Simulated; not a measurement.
# Al5, a composed functional: a self-consistent calculation at fixed positions

Program: an electronic-structure code (development build), plane waves with its own PAW datasets. The cell is a slab in vacuum. It was generated, and needn't be a real material.

## Input

Lengths are in Å, energies in eV and positions fractional. Keys for the starting density, mixing and convergence are left out.

```yaml
crystal:
  lattice:
    - [2.88669, 0.0, 0.0]
    - [-0.06137, -4.056659, 0.0]
    - [0.0, 0.0, 19.852433]
  atoms:
    - { symbol: Al, position: [0.260133, 0.235007, 0.035054] }
    - { symbol: Al, position: [0.721338, 0.751861, 0.107954] }
    - { symbol: Al, position: [0.261636, 0.206046, 0.187687] }
    - { symbol: Al, position: [0.734337, 0.692202, 0.258315] }
    - { symbol: Al, position: [0.244269, 0.186224, 0.331521] }
kpoints:
  mp_grid: { grid: [6, 5, 1], shift: [0.0, 0.0, 0.0] }
magnetization:
  spin_polarized: false
scf:
  occupations: { method: fermi_dirac }
hamiltonian:
  pseudopotentials: { kind: paw }
  xc:
    exchange: { pbe: { weight: 1.0, kappa: 0.759, mu: 0.1889 } }
    correlation: { pbe: 1.0 }
basis:
  ecutwfc: 420
```

## Result

- Free energy: -2661.8589 eV per cell, -532.3718 eV per atom (its zero depends on the PAW datasets)
- Energy extrapolated to zero smearing: -2661.8332 eV per cell
- Valence electrons: 15
- k-points at the start of the run: 16
- Spin: not polarised

Electrons near each atom are the smooth valence density's integral over a sphere (radii in Å: Al 1.40). The spheres may overlap, only waves up to 11 Å⁻¹ are summed, and the values aren't ionic charges.

| Atom | Electrons |
|---|---|
| Al 1 | 1.85 |
| Al 2 | 2.01 |
| Al 3 | 2.08 |
| Al 4 | 2.05 |
| Al 5 | 1.86 |

Long-wave Fourier components of the smooth valence density, as its integral over the cell times exp(-iG·r), in electrons:

| h k l | d, Å | Re | Im |
|---|---|---|---|
| 0 0 1 | 19.852 | 4.61 | -10.5 |
| 0 0 2 | 9.926 | -2.89 | -3.00 |
| 0 0 3 | 6.617 | 1.19 | -0.20 |
| 0 0 4 | 4.963 | 0.42 | -2.15 |
| 0 1 0 | 4.057 | 0.50 | -1.08 |
| 0 1 1 | 3.974 | -0.34 | -0.48 |
| 0 1 -1 | 3.974 | 0.47 | 0.14 |
| 0 0 5 | 3.970 | -0.56 | -0.54 |
| 0 1 2 | 3.755 | 0.56 | -0.39 |
| 0 1 -2 | 3.755 | -0.48 | -0.42 |
| 0 1 3 | 3.458 | -0.07 | -1.10 |
| 0 1 -3 | 3.458 | 0.28 | -0.62 |
| 0 0 6 | 3.309 | 0.22 | -0.34 |
| 0 1 4 | 3.141 | -0.34 | -0.19 |

This state isn't known to be the ground state.
